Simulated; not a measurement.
# CuCrSe2, r2SCAN with spin-orbit coupling: a self-consistent calculation at fixed positions

Program: an electronic-structure code (development build), plane waves with its own PAW datasets. The cell is a known structure type with other elements put in, at an estimated volume. It was generated, and needn't be a real material.

## Input

Lengths are in Å, energies in eV and positions fractional. Keys for the starting density, mixing and convergence are left out.

```yaml
crystal:
  lattice:
    - [1.799393, 3.116637, 0.0]
    - [-1.799393, 3.116637, 0.0]
    - [-1.799393, 1.038876, 6.912282]
  atoms:
    - { symbol: Cu, position: [0.1529, 0.6942, 0.4587] }
    - { symbol: Cr, position: [0.0, 0.0, 0.0] }
    - { symbol: Se, position: [0.2694, 0.4612, 0.8082] }
    - { symbol: Se, position: [0.7335, 0.533, 0.2005] }
kpoints:
  mp_grid: { grid: [6, 6, 3], shift: [0.0, 0.5, 0.0] }
magnetization:
  noncollinear: true
  spin_orbit: true
scf:
  occupations: { method: cold, width: 0.0429 }
hamiltonian:
  pseudopotentials: { kind: paw_fr }
  xc: r2scan
basis:
  ecutwfc: 500
```

## Result

- Free energy: -20960.7690 eV per cell, -5240.1923 eV per atom (its zero depends on the PAW datasets)
- Energy extrapolated to zero smearing: -20960.7685 eV per cell
- Valence electrons: 65
- k-points at the start of the run: 33
- Spin: spinor wavefunctions, with every site's spin moment under 0.01 μB

Electrons near each atom are the smooth valence density's integral over a sphere (radii in Å: Cu 1.40, Cr 1.40, Se 1.40). The spheres may overlap, only waves up to 11 Å⁻¹ are summed, and the values aren't ionic charges.

| Atom | Electrons |
|---|---|
| Cu 1 | 18.20 |
| Cr 2 | 13.51 |
| Se 3 | 15.21 |
| Se 4 | 15.17 |

Long-wave Fourier components of the smooth valence density, as its integral over the cell times exp(-iG·r), in electrons:

| h k l | d, Å | Re | Im |
|---|---|---|---|
| 0 0 1 | 6.912 | 5.23 | -4.83 |
| 0 0 2 | 3.456 | 5.12 | 8.63 |
| 0 1 1 | 3.082 | 15.5 | -12.0 |
| 1 1 0 | 3.082 | 15.5 | 12.0 |
| 1 0 0 | 3.082 | 15.5 | -12.0 |
| 0 1 0 | 2.985 | -16.8 | 13.3 |
| 1 0 -1 | 2.985 | -16.8 | 13.3 |
| 1 1 1 | 2.985 | -16.8 | -13.3 |
| 0 1 2 | 2.671 | 16.1 | 8.26 |
| 1 0 1 | 2.671 | 16.1 | 8.26 |
| 1 1 -1 | 2.671 | 16.1 | -8.26 |
| 0 1 -1 | 2.491 | -0.78 | -13.7 |
| 1 1 2 | 2.491 | -0.80 | 13.7 |
| 1 0 -2 | 2.491 | -0.80 | -13.7 |

A later search on this cell and these settings reached a state 512 meV per atom lower, so the state above isn't the ground state.
